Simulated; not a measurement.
# Y2Sb2Ni2SmBi, r2SCAN +U: a self-consistent calculation at fixed positions

Program: an electronic-structure code (development build), plane waves with its own PAW datasets. The cell is a stack of two films. It was generated, and needn't be a real material.

## Input

Lengths are in Å, energies in eV and positions fractional. Keys for the starting density, mixing and convergence are left out.

```yaml
crystal:
  lattice:
    - [4.605347, -0.019288, -0.014059]
    - [2.319377, -4.010318, 0.029077]
    - [-0.037126, -0.110097, 12.243798]
  atoms:
    - { symbol: "Y", position: [0.767924, 0.509724, 0.041024] }
    - { symbol: "Y", position: [0.109991, 0.84174, 0.350308] }
    - { symbol: Sb, position: [0.468622, 0.166632, 0.203845] }
    - { symbol: Sb, position: [0.733565, 0.529215, 0.497598] }
    - { symbol: Ni, position: [0.716979, 0.549668, 0.265324], spin: 2.0 }
    - { symbol: Ni, position: [0.097704, 0.820399, 0.567866], spin: -2.0 }
    - { symbol: Sm, position: [0.485888, 0.942857, 0.746231], spin: 5.0 }
    - { symbol: Bi, position: [0.129501, 0.636239, 0.896487] }
kpoints:
  mp_grid: { grid: [5, 5, 2], shift: [0.0, 0.5, 0.0] }
magnetization:
  spin_polarized: true
scf:
  occupations: { method: fermi_dirac, width: 0.0675 }
hamiltonian:
  pseudopotentials: { kind: paw }
  xc: r2scan
  hubbard:
    projectors: all-electron-ortho-atomic
    sites:
      - { species: Ni, l: d, u_eff: 2.69 }
      - { species: Sm, l: f, u_eff: 6.75 }
basis:
  ecutwfc: 500
```

## Result

- Free energy: -53080.0316 eV per cell, -6635.0039 eV per atom (its zero depends on the PAW datasets)
- Energy extrapolated to zero smearing: -53080.0289 eV per cell
- Valence electrons: 119
- k-points at the start of the run: 26
- Spin: collinear
- Total spin moment of the cell: about 5.0 μB

Electrons near each atom are the smooth valence density's integral over a sphere (radii in Å: Y 1.40, Sb 1.40, Ni 1.38, Sm 1.40, Bi 1.40). The spheres may overlap, only waves up to 11 Å⁻¹ are summed, and the values aren't ionic charges. The spin moments are the program's own, from other spheres that don't overlap.

| Atom | Electrons | Spin moment, μB |
|---|---|---|
| Y 1 | 8.84 | -0.01 |
| Y 2 | 8.90 | 0.00 |
| Sb 3 | 13.25 | 0.00 |
| Sb 4 | 13.18 | -0.01 |
| Ni 5 | 17.75 | -0.01 |
| Ni 6 | 17.28 | -0.98 |
| Sm 7 | 13.81 | 5.94 |
| Bi 8 | 13.17 | -0.02 |

Long-wave Fourier components of the smooth valence density, as its integral over the cell times exp(-iG·r), in electrons:

| h k l | d, Å | Re | Im |
|---|---|---|---|
| 0 0 1 | 12.242 | -13.1 | -11.4 |
| 0 0 2 | 6.121 | -8.37 | -0.33 |
| 0 0 3 | 4.081 | -11.2 | 27.7 |
| 1 1 0 | 4.006 | -0.01 | -9.61 |
| 0 1 0 | 4.000 | -12.9 | 28.9 |
| 1 0 0 | 3.977 | -0.42 | 8.91 |
| 0 1 1 | 3.823 | -20.1 | 2.56 |
| 1 1 1 | 3.811 | -28.7 | 8.09 |
| 1 1 -1 | 3.803 | -4.74 | 8.34 |
| 1 0 -1 | 3.798 | -29.3 | -9.06 |
| 0 1 -1 | 3.782 | 7.01 | -31.2 |
| 1 0 1 | 3.766 | 10.7 | 5.77 |
| 0 1 2 | 3.377 | -19.7 | -0.22 |
| 1 1 2 | 3.357 | 19.6 | 5.01 |

This state isn't known to be the ground state. An open f shell has many self-consistent states, and a run often ends in a higher one.
